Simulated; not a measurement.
# H2BaGa2Ru, HSE06: a self-consistent calculation at fixed positions

Program: an electronic-structure code (development build), plane waves with its own PAW datasets. The cell is a crystal's, with a point defect. It was generated, and needn't be a real material.

## Input

Lengths are in Å, energies in eV and positions fractional. Keys for the starting density, mixing and convergence are left out.

```yaml
crystal:
  lattice:
    - [2.449964, 4.171673, -0.025555]
    - [-2.406291, 4.146459, -0.008871]
    - [-0.018049, -0.021502, 5.061463]
  atoms:
    - { symbol: H, position: [0.326334, 0.317694, 0.10876] }
    - { symbol: H, position: [0.664271, 0.669795, 0.886781] }
    - { symbol: Ba, position: [0.995589, 0.984583, 0.999847] }
    - { symbol: Ga, position: [0.33454, 0.319801, 0.470257] }
    - { symbol: Ga, position: [0.665395, 0.659048, 0.538451] }
    - { symbol: Ru, position: [0.826563, 0.254392, 0.500966] }
kpoints:
  mp_grid: { grid: [3, 3, 2], shift: [0, 0, 0] }
magnetization:
  spin_polarized: false
scf:
  occupations: { method: fermi_dirac, width: 0.0103 }
hamiltonian:
  pseudopotentials: { kind: paw }
  xc: hse06
basis:
  ecutwfc: 420
```

## Result

The hybrid ran on the mesh above. Its free energy and density were then corrected to a 4×4×4 mesh, by adding the change that a PBE run showed between the two meshes.

- Free energy: -19426.0239 eV per cell, -3237.6707 eV per atom (its zero depends on the PAW datasets)
- Valence electrons: 54
- k-points at the start of the run: 10
- Spin: not polarised

Electrons near each atom are the smooth valence density's integral over a sphere (radii in Å: H 0.66, Ba 1.40, Ga 1.40, Ru 1.40). The spheres may overlap, only waves up to 11 Å⁻¹ are summed, and the values aren't ionic charges.

| Atom | Electrons |
|---|---|
| H 1 | 0.64 |
| H 2 | 0.64 |
| Ba 3 | 7.49 |
| Ga 4 | 12.26 |
| Ga 5 | 14.42 |
| Ru 6 | 16.70 |

Long-wave Fourier components of the smooth valence density, as its integral over the cell times exp(-iG·r), in electrons:

| h k l | d, Å | Re | Im |
|---|---|---|---|
| 0 0 1 | 5.061 | -27.3 | 0.67 |
| 1 0 0 | 4.213 | -0.34 | 11.2 |
| 0 1 0 | 4.175 | -5.94 | -12.7 |
| 1 1 0 | 4.159 | 4.52 | -6.17 |
| 1 0 -1 | 3.254 | 12.2 | -8.98 |
| 1 1 -1 | 3.226 | -0.92 | 6.07 |
| 0 1 1 | 3.223 | 8.31 | 11.1 |
| 1 0 1 | 3.222 | 3.46 | -9.46 |
| 0 1 -1 | 3.218 | 16.8 | 12.0 |
| 1 1 1 | 3.200 | 7.60 | 6.15 |
| 0 0 2 | 2.531 | 25.6 | -0.93 |
| 1 -1 0 | 2.428 | 12.1 | 2.06 |
| 2 1 0 | 2.419 | 25.5 | 5.72 |
| 1 2 0 | 2.397 | 14.8 | -3.79 |

This state isn't known to be the ground state.
